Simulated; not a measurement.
# Se2Cu3Cl2S6, PBE: a self-consistent calculation at fixed positions

Program: an electronic-structure code (development build), plane waves with its own PAW datasets. The cell is a slab in vacuum. It was generated, and needn't be a real material.

## Input

Lengths are in Å, energies in eV and positions fractional. Keys for the starting density, mixing and convergence are left out.

```yaml
crystal:
  lattice:
    - [6.054608, 0.0, 0.0]
    - [2.376465, 8.115666, 0.0]
    - [0.0, 0.0, 17.410019]
  atoms:
    - { symbol: Se, position: [0.861715, 0.74296, 0.019362] }
    - { symbol: Se, position: [0.266328, 0.322111, 0.121283] }
    - { symbol: Cu, position: [0.05741, 0.024717, 0.073399] }
    - { symbol: Cu, position: [0.62183, 0.91412, 0.203671] }
    - { symbol: Cu, position: [0.802025, 0.303239, 0.250678] }
    - { symbol: Cl, position: [0.430909, 0.705689, 0.165266] }
    - { symbol: Cl, position: [0.973385, 0.511481, 0.296265] }
    - { symbol: S, position: [0.378448, 0.993876, 0.300901] }
    - { symbol: S, position: [0.294329, 0.164999, 0.033221] }
    - { symbol: S, position: [0.024162, 0.216373, 0.152475] }
    - { symbol: S, position: [0.839081, 0.890477, 0.099666] }
    - { symbol: S, position: [0.52862, 0.217487, 0.180729] }
    - { symbol: S, position: [0.89552, 0.993321, 0.275826] }
kpoints:
  mp_grid: { grid: [3, 3, 1], shift: [0.0, 0.5, 0.0] }
magnetization:
  spin_polarized: false
scf:
  occupations: { method: fermi_dirac }
  lower_state_search: "off"
hamiltonian:
  pseudopotentials: { kind: paw }
  xc: pbe
basis:
  ecutwfc: 420
```

## Result

- Free energy: -38377.2986 eV per cell, -2952.0999 eV per atom (its zero depends on the PAW datasets)
- Energy extrapolated to zero smearing: -38377.0976 eV per cell
- Valence electrons: 139
- k-points at the start of the run: 5
- Spin: not polarised

Electrons near each atom are the smooth valence density's integral over a sphere (radii in Å: Se 1.40, Cu 1.40, Cl 1.28, S 1.32). The spheres may overlap, only waves up to 11 Å⁻¹ are summed, and the values aren't ionic charges.

| Atom | Electrons |
|---|---|
| Se 1 | 15.39 |
| Se 2 | 16.21 |
| Cu 3 | 19.07 |
| Cu 4 | 18.74 |
| Cu 5 | 18.45 |
| Cl 6 | 6.11 |
| Cl 7 | 6.09 |
| S 8 | 4.94 |
| S 9 | 5.63 |
| S 10 | 5.85 |
| S 11 | 6.11 |
| S 12 | 5.83 |
| S 13 | 5.01 |

Long-wave Fourier components of the smooth valence density, as its integral over the cell times exp(-iG·r), in electrons:

| h k l | d, Å | Re | Im |
|---|---|---|---|
| 0 0 1 | 17.410 | 64.0 | -96.6 |
| 0 0 2 | 8.705 | -23.9 | -56.7 |
| 0 1 0 | 8.116 | 31.7 | -13.5 |
| 0 1 1 | 7.356 | 2.11 | -18.1 |
| 0 1 -1 | 7.356 | 38.7 | 20.8 |
| 0 1 2 | 5.936 | -6.08 | -0.62 |
| 0 1 -2 | 5.936 | 11.1 | 38.2 |
| 1 0 0 | 5.811 | 19.0 | 16.8 |
| 0 0 3 | 5.803 | -7.92 | -1.01 |
| 1 1 0 | 5.515 | -17.7 | -1.32 |
| 1 0 1 | 5.512 | 33.3 | -6.78 |
| 1 0 -1 | 5.512 | -0.59 | -0.60 |
| 1 1 1 | 5.257 | -17.7 | 15.6 |
| 1 1 -1 | 5.257 | -5.16 | -0.69 |

This state isn't known to be the ground state.
